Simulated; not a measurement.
# Sn3O4F2As, a composed functional: a self-consistent calculation at fixed positions

Program: an electronic-structure code (development build), plane waves with its own PAW datasets. The cell is a crystal's, with a point defect. It was generated, and needn't be a real material.

## Input

Lengths are in Å, energies in eV and positions fractional. Keys for the starting density, mixing and convergence are left out.

```yaml
crystal:
  lattice:
    - [6.217714, 3.380003, 1.625498]
    - [-6.404054, 3.603945, 1.842071]
    - [0.10077, -6.802694, 1.336482]
  atoms:
    - { symbol: Sn, position: [0.628903, 0.623112, 0.270761] }
    - { symbol: Sn, position: [0.270942, 0.628321, 0.624483] }
    - { symbol: Sn, position: [0.624469, 0.269865, 0.630037] }
    - { symbol: O, position: [0.190108, 0.189419, 0.984191] }
    - { symbol: O, position: [0.975636, 0.184913, 0.186848] }
    - { symbol: O, position: [0.182166, 0.979973, 0.189859] }
    - { symbol: F, position: [0.823606, 0.35874, 0.488437] }
    - { symbol: F, position: [0.492412, 0.830979, 0.364446] }
    - { symbol: O, position: [0.642639, 0.644287, 0.641548] }
    - { symbol: As, position: [0.002256, 0.000326, 0.999696] }
kpoints:
  mp_grid: { grid: [4, 4, 4], shift: [0.5, 0.0, 0.0] }
magnetization:
  spin_polarized: false
scf:
  occupations: { method: fermi_dirac }
  lower_state_search: "off"
hamiltonian:
  pseudopotentials: { kind: paw }
  xc: { exchange: { b88: 0.83, pbe: 0.17 }, correlation: vwn5 }
total_charge: 1
basis:
  ecutwfc: 420
```

## Result

- Free energy: -27144.4559 eV per cell, -2714.4456 eV per atom (its zero depends on the PAW datasets)
- Energy extrapolated to zero smearing: -27144.4559 eV per cell
- Valence electrons: 94
- k-points at the start of the run: 32
- Spin: not polarised

Electrons near each atom are the smooth valence density's integral over a sphere (radii in Å: Sn 1.40, O 0.95, F 0.96, As 1.40). The spheres may overlap, only waves up to 11 Å⁻¹ are summed, and the values aren't ionic charges.

| Atom | Electrons |
|---|---|
| Sn 1 | 11.91 |
| Sn 2 | 11.87 |
| Sn 3 | 12.03 |
| O 4 | 5.98 |
| O 5 | 5.92 |
| O 6 | 5.98 |
| F 7 | 6.71 |
| F 8 | 6.67 |
| O 9 | 5.74 |
| As 10 | 18.18 |

Long-wave Fourier components of the smooth valence density, as its integral over the cell times exp(-iG·r), in electrons:

| h k l | d, Å | Re | Im |
|---|---|---|---|
| 1 -1 0 | 6.305 | 14.8 | 3.53 |
| 0 1 -1 | 6.105 | 22.6 | 2.80 |
| 1 0 -1 | 5.931 | 25.8 | -9.82 |
| 0 1 0 | 4.502 | 1.37 | -0.06 |
| 1 0 0 | 4.384 | -1.25 | 4.98 |
| 0 0 1 | 4.222 | -7.97 | -5.92 |
| 1 1 -1 | 3.642 | 24.3 | -7.84 |
| 1 -2 1 | 3.639 | -2.00 | 28.7 |
| 1 -1 -1 | 3.532 | 24.2 | 10.4 |
| 2 -1 -1 | 3.528 | 4.14 | -19.0 |
| 1 -1 1 | 3.484 | 31.3 | -14.8 |
| 1 1 -2 | 3.423 | -3.36 | 26.7 |
| 0 2 -1 | 3.224 | 15.2 | 2.27 |
| 1 -2 0 | 3.212 | 23.0 | -10.3 |

This state isn't known to be the ground state.
